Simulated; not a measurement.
# Sc2Cu2O4, PBE: a self-consistent calculation at fixed positions

Program: an electronic-structure code (development build), plane waves with its own PAW datasets. The cell is a known structure type with other elements put in, at an estimated volume. It was generated, and needn't be a real material.

## Input

Lengths are in Å, energies in eV and positions fractional. Keys for the starting density, mixing and convergence are left out.

```yaml
crystal:
  lattice:
    - [3.8971882, 0.0, 0.0]
    - [1.94859361, -5.23935487, 0.0]
    - [0.0, 0.0, -4.83358351]
  atoms:
    - { symbol: Sc, position: [0.3, 0.4, 0.75] }
    - { symbol: Sc, position: [0.7, 0.6, 0.25] }
    - { symbol: Cu, position: [0.0, 0.0, 0.75], spin: 1, spin_axis: [0.44721, 0.0, -0.89443] }
    - { symbol: Cu, position: [0.0, 0.0, 0.25], spin: 1, spin_axis: [0.44721, 0.0, 0.89443] }
    - { symbol: O, position: [0.106, 0.788, 0.0] }
    - { symbol: O, position: [0.894, 0.212, 0.5] }
    - { symbol: O, position: [0.894, 0.212, 0.0] }
    - { symbol: O, position: [0.106, 0.788, 0.5] }
kpoints:
  mp_grid: { grid: [5, 4, 4], shift: [0.5, 0.5, 0.5] }
magnetization:
  noncollinear: true
  spin_orbit: false
scf:
  occupations: { method: fermi_dirac, width: 0.0266 }
hamiltonian:
  pseudopotentials: { kind: paw }
  xc: pbe
basis:
  ecutwfc: 420
```

## Result

- Free energy: -19785.0259 eV per cell, -2473.1282 eV per atom (its zero depends on the PAW datasets)
- Energy extrapolated to zero smearing: -19785.0219 eV per cell
- Valence electrons: 84
- k-points at the start of the run: 20
- Spin: spinor wavefunctions
- Total spin moment of the cell: about (0.1, 0.0, 0.0) μB

Electrons near each atom are the smooth valence density's integral over a sphere (radii in Å: Sc 1.40, Cu 1.40, O 0.95). The spheres may overlap, only waves up to 11 Å⁻¹ are summed, and the values aren't ionic charges. The spin moments are the program's own, under a smooth weight round each atom that overlaps its neighbours', so an atom can show some of a neighbour's spin and they needn't add up to the total.

| Atom | Electrons | Spin moment (x, y, z), μB |
|---|---|---|
| Sc 1 | 9.48 | -0.02, 0.00, 0.00 |
| Sc 2 | 9.48 | -0.02, 0.00, 0.00 |
| Cu 3 | 22.56 | 0.10, 0.00, 0.00 |
| Cu 4 | 22.56 | 0.10, 0.00, 0.00 |
| O 5 | 6.00 | 0.04, 0.00, 0.00 |
| O 6 | 6.00 | 0.04, 0.00, 0.00 |
| O 7 | 6.00 | 0.04, 0.00, 0.00 |
| O 8 | 6.00 | 0.04, 0.00, 0.00 |

Long-wave Fourier components of the smooth valence density, as its integral over the cell times exp(-iG·r), in electrons:

| h k l | d, Å | Re | Im |
|---|---|---|---|
| 0 1 0 | 5.239 | 25.1 | 0.00 |
| 1 0 0 | 3.653 | 42.3 | 0.00 |
| 1 1 0 | 3.653 | 42.3 | 0.00 |
| 0 1 1 | 3.553 | 8.37 | 0.00 |
| 0 1 -1 | 3.553 | -8.37 | 0.00 |
| 1 0 1 | 2.914 | 11.7 | 0.00 |
| 1 0 -1 | 2.914 | -11.7 | 0.00 |
| 1 1 1 | 2.914 | -11.7 | 0.00 |
| 1 1 -1 | 2.914 | 11.7 | 0.00 |
| 0 2 0 | 2.620 | 16.0 | 0.00 |
| 1 2 0 | 2.601 | 29.2 | 0.00 |
| 1 -1 0 | 2.601 | 29.2 | 0.00 |
| 0 0 2 | 2.417 | -21.2 | 0.00 |
| 0 2 1 | 2.303 | -9.34 | 0.00 |

This state isn't known to be the ground state.
